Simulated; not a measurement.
# Ba2O6NH3, a composed functional: a self-consistent calculation at fixed positions

Program: an electronic-structure code (development build), plane waves with its own PAW datasets. The cell is strained, with displaced atoms. It was generated, and needn't be a real material.

## Input

Lengths are in Å, energies in eV and positions fractional. Keys for the starting density, mixing and convergence are left out.

```yaml
crystal:
  lattice:
    - [3.583274, 6.125908, -0.013521]
    - [-3.462712, 6.056301, 0.053264]
    - [-0.036771, 0.012633, 3.738387]
  atoms:
    - { symbol: Ba, position: [0.32675, 0.329247, 0.012374] }
    - { symbol: Ba, position: [0.671241, 0.652691, 0.992664] }
    - { symbol: O, position: [0.16934, 0.987264, 0.001335] }
    - { symbol: O, position: [0.004072, 0.825942, 0.022818] }
    - { symbol: O, position: [0.814345, 0.182894, 0.000972] }
    - { symbol: "N", position: [0.012227, 0.99442, 0.005049] }
    - { symbol: O, position: [0.442149, 0.555133, 0.495996] }
    - { symbol: O, position: [0.574498, 0.99946, 0.486344] }
    - { symbol: O, position: [0.993025, 0.45874, 0.511457] }
    - { symbol: H, position: [0.305134, 0.695787, 0.492296] }
    - { symbol: H, position: [0.684195, 0.979955, 0.508101] }
    - { symbol: H, position: [0.990291, 0.300559, 0.521762] }
kpoints:
  mp_grid: { grid: [3, 3, 5], shift: [0.0, 0.0, 0.0] }
magnetization:
  spin_polarized: false
scf:
  occupations: { method: gaussian, width: 0.1653 }
  lower_state_search: "off"
hamiltonian:
  pseudopotentials: { kind: paw }
  xc: { exchange: { pbe: 0.68, rpbe: 0.32 }, correlation: pbe }
basis:
  ecutwfc: 420
```

## Result

- Free energy: -15744.7038 eV per cell, -1312.0586 eV per atom (its zero depends on the PAW datasets)
- Energy extrapolated to zero smearing: -15744.7038 eV per cell
- Valence electrons: 64
- k-points at the start of the run: 23
- Spin: not polarised

Electrons near each atom are the smooth valence density's integral over a sphere (radii in Å: Ba 1.40, O 0.95, N 1.02, H 0.66). The spheres may overlap, only waves up to 11 Å⁻¹ are summed, and the values aren't ionic charges.

| Atom | Electrons |
|---|---|
| Ba 1 | 7.37 |
| Ba 2 | 7.38 |
| O 3 | 6.41 |
| O 4 | 6.11 |
| O 5 | 5.80 |
| N 6 | 7.34 |
| O 7 | 5.81 |
| O 8 | 6.08 |
| O 9 | 5.69 |
| H 10 | 1.04 |
| H 11 | 1.96 |
| H 12 | 0.77 |

Long-wave Fourier components of the smooth valence density, as its integral over the cell times exp(-iG·r), in electrons:

| h k l | d, Å | Re | Im |
|---|---|---|---|
| 1 0 0 | 6.151 | 3.18 | 0.73 |
| 1 1 0 | 6.090 | 3.54 | 0.66 |
| 0 1 0 | 6.046 | 2.01 | 0.58 |
| 0 0 1 | 3.738 | 10.7 | -1.17 |
| 2 1 0 | 3.548 | 7.32 | -4.63 |
| 1 -1 0 | 3.522 | 6.41 | 2.29 |
| 1 2 0 | 3.488 | 8.18 | 4.81 |
| 1 0 -1 | 3.213 | 12.5 | -1.03 |
| 0 1 1 | 3.208 | 12.1 | -1.42 |
| 1 1 1 | 3.196 | 13.8 | -1.43 |
| 1 1 -1 | 3.176 | 11.2 | -0.38 |
| 1 0 1 | 3.175 | 11.7 | -0.71 |
| 0 1 -1 | 3.151 | 11.3 | 0.66 |
| 2 0 0 | 3.075 | 8.43 | -1.55 |

This state isn't known to be the ground state.
